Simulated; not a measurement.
# ScTe, r2SCAN: a self-consistent calculation at fixed positions

Program: an electronic-structure code (development build), plane waves with its own PAW datasets. The cell is a known structure type with other elements put in, at an estimated volume. It was generated, and needn't be a real material.

## Input

Lengths are in Å, energies in eV and positions fractional. Keys for the starting density, mixing and convergence are left out.

```yaml
crystal:
  lattice:
    - [0.0, 3.004545, 3.004545]
    - [3.004545, 0.0, 3.004545]
    - [3.004545, 3.004545, 0.0]
  atoms:
    - { symbol: Sc, position: [0.0, 0.0, 0.0] }
    - { symbol: Te, position: [0.5, 0.5, 0.5] }
kpoints:
  mp_grid: { grid: [5, 5, 5], shift: [0.0, 0.0, 0.0] }
magnetization:
  spin_polarized: false
scf:
  occupations: { method: fermi_dirac, width: 0.0101 }
  lower_state_search: "off"
hamiltonian:
  pseudopotentials: { kind: paw }
  xc: r2scan
basis:
  ecutwfc: 500
```

## Result

- Free energy: -9137.9263 eV per cell, -4568.9632 eV per atom (its zero depends on the PAW datasets)
- Energy extrapolated to zero smearing: -9137.9252 eV per cell
- Valence electrons: 27
- k-points at the start of the run: 10
- Spin: not polarised

Electrons near each atom are the smooth valence density's integral over a sphere (radii in Å: Sc 1.40, Te 1.40). The spheres may overlap, only waves up to 11 Å⁻¹ are summed, and the values aren't ionic charges.

| Atom | Electrons |
|---|---|
| Sc 1 | 9.40 |
| Te 2 | 14.27 |

Long-wave Fourier components of the smooth valence density, as the integral over the cell of the density times exp(-iG·r), in electrons:

| h k l | d, Å | Re | Im |
|---|---|---|---|
| 0 1 0 | 3.469 | -3.58 | 0.00 |
| 1 0 0 | 3.469 | -3.58 | 0.00 |
| 1 1 1 | 3.469 | -3.58 | 0.00 |
| 0 0 1 | 3.469 | -3.58 | 0.00 |
| 0 1 1 | 3.005 | 15.7 | 0.00 |
| 1 0 1 | 3.005 | 15.7 | 0.00 |
| 1 1 0 | 3.005 | 15.7 | 0.00 |
| 1 2 1 | 2.124 | 10.9 | 0.00 |
| 2 1 1 | 2.124 | 10.9 | 0.00 |
| 0 1 -1 | 2.124 | 10.9 | 0.00 |
| 1 0 -1 | 2.124 | 10.9 | 0.00 |
| 1 1 2 | 2.124 | 10.9 | 0.00 |
| 1 -1 0 | 2.124 | 10.9 | 0.00 |
| 0 1 2 | 1.812 | -1.59 | 0.00 |

This state isn't known to be the ground state.
